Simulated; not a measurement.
# HoS, PBE with spin-orbit coupling: a self-consistent calculation at fixed positions

Program: an electronic-structure code (development build), plane waves with its own PAW datasets. The cell is a known structure type with other elements put in, then strained and with its atoms displaced. It was generated, and needn't be a real material.

## Input

Lengths are in Å, energies in eV and positions fractional. Keys for the starting density, mixing and convergence are left out.

```yaml
crystal:
  lattice:
    - [0.021973, 2.759916, 2.60219]
    - [2.696828, -0.03099, 2.655153]
    - [2.677733, 2.793784, -0.011895]
  atoms:
    - { symbol: Ho, position: [0.042617, 0.936974, 0.050341], spin: 4, spin_axis: [0.69195, 0.72194, -0.00307] }
    - { symbol: S, position: [0.476386, 0.514878, 0.492289] }
kpoints:
  mp_grid: { grid: [6, 6, 6], shift: [0.0, 0.0, 0.0] }
magnetization:
  noncollinear: true
  spin_orbit: true
scf:
  occupations: { method: methfessel_paxton, width: 0.026 }
hamiltonian:
  pseudopotentials: { kind: paw_fr }
  xc: pbe
basis:
  ecutwfc: 420
```

## Result

- Free energy: -12238.1594 eV per cell, -6119.0797 eV per atom (its zero depends on the PAW datasets)
- Energy extrapolated to zero smearing: -12238.1593 eV per cell
- Valence electrons: 27
- k-points at the start of the run: 216
- Spin: spinor wavefunctions
- Total spin moment of the cell: about (0.0, 3.1, 0.1) μB

Electrons near each atom are the smooth valence density's integral over a sphere (radii in Å: Ho 1.40, S 1.32). The spheres may overlap, only waves up to 11 Å⁻¹ are summed, and the values aren't ionic charges. The spin moments are the program's own, under a smooth weight round each atom that overlaps its neighbours', so an atom can show some of a neighbour's spin and they needn't add up to the total.

| Atom | Electrons | Spin moment (x, y, z), μB |
|---|---|---|
| Ho 1 | 19.16 | -0.03, 3.07, 0.10 |
| S 2 | 5.64 | 0.00, 0.00, 0.00 |

Long-wave Fourier components of the smooth valence density, as its integral over the cell times exp(-iG·r), in electrons:

| h k l | d, Å | Re | Im |
|---|---|---|---|
| 0 1 0 | 3.156 | 10.0 | 5.72 |
| 0 0 1 | 3.125 | 10.4 | -4.50 |
| 1 1 1 | 3.109 | 10.8 | -2.91 |
| 1 0 0 | 3.074 | 10.5 | -4.09 |
| 1 0 1 | 2.792 | 13.1 | -6.65 |
| 0 1 1 | 2.676 | 14.6 | 0.89 |
| 1 1 0 | 2.634 | 14.3 | 1.68 |
| 0 1 -1 | 1.939 | 7.50 | 5.78 |
| 1 1 2 | 1.933 | 8.53 | -4.23 |
| 1 -1 0 | 1.931 | 7.73 | -5.35 |
| 2 1 1 | 1.893 | 8.42 | -3.69 |
| 1 2 1 | 1.892 | 9.15 | 1.81 |
| 1 0 -1 | 1.863 | 9.09 | 0.47 |
| 1 -1 1 | 1.681 | 3.94 | -6.19 |

A later search on this cell and these settings reached a state 2.0 meV per atom lower, so the state above isn't the ground state. An open f shell has many self-consistent states, and a run often ends in a higher one.
